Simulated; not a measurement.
# HfH2, PBE: a self-consistent calculation at fixed positions

Program: an electronic-structure code (development build), plane waves with its own PAW datasets. The cell is a known structure type with other elements put in, at an estimated volume. It was generated, and needn't be a real material.

## Input

Lengths are in Å, energies in eV and positions fractional. Keys for the starting density, mixing and convergence are left out.

```yaml
crystal:
  lattice:
    - [0.0, 2.355102, 2.355102]
    - [2.355102, 0.0, 2.355102]
    - [2.355102, 2.355102, 0.0]
  atoms:
    - { symbol: Hf, position: [0.0, 0.0, 0.0] }
    - { symbol: H, position: [0.25, 0.25, 0.25] }
    - { symbol: H, position: [0.75, 0.75, 0.75] }
kpoints:
  mp_grid: { grid: [7, 7, 7], shift: [0.0, 0.0, 0.0] }
magnetization:
  spin_polarized: false
scf:
  occupations: { method: fermi_dirac }
  lower_state_search: "off"
hamiltonian:
  pseudopotentials: { kind: paw }
  xc: pbe
basis:
  ecutwfc: 420
```

## Result

- Free energy: -15754.5053 eV per cell, -5251.5018 eV per atom (its zero depends on the PAW datasets)
- Energy extrapolated to zero smearing: -15754.4870 eV per cell
- Valence electrons: 28
- k-points at the start of the run: 20
- Spin: not polarised

Electrons near each atom are the smooth valence density's integral over a sphere (radii in Å: Hf 1.40, H 0.66). The spheres may overlap, only waves up to 11 Å⁻¹ are summed, and the values aren't ionic charges.

| Atom | Electrons |
|---|---|
| Hf 1 | 24.16 |
| H 2 | 0.75 |
| H 3 | 0.75 |

Long-wave Fourier components of the smooth valence density, as its integral over the cell times exp(-iG·r), in electrons:

| h k l | d, Å | Re | Im |
|---|---|---|---|
| 0 0 1 | 2.719 | 16.2 | 0.00 |
| 0 1 0 | 2.719 | 16.2 | 0.00 |
| 1 0 0 | 2.719 | 16.2 | 0.00 |
| 1 1 1 | 2.719 | 16.2 | 0.00 |
| 0 1 1 | 2.355 | 13.3 | 0.00 |
| 1 0 1 | 2.355 | 13.3 | 0.00 |
| 1 1 0 | 2.355 | 13.3 | 0.00 |
| 0 1 -1 | 1.665 | 10.1 | 0.00 |
| 1 0 -1 | 1.665 | 10.1 | 0.00 |
| 1 1 2 | 1.665 | 10.1 | 0.00 |
| 1 2 1 | 1.665 | 10.1 | 0.00 |
| 1 -1 0 | 1.665 | 10.1 | 0.00 |
| 2 1 1 | 1.665 | 10.1 | 0.00 |
| 0 1 2 | 1.420 | 6.97 | 0.00 |

This state isn't known to be the ground state.
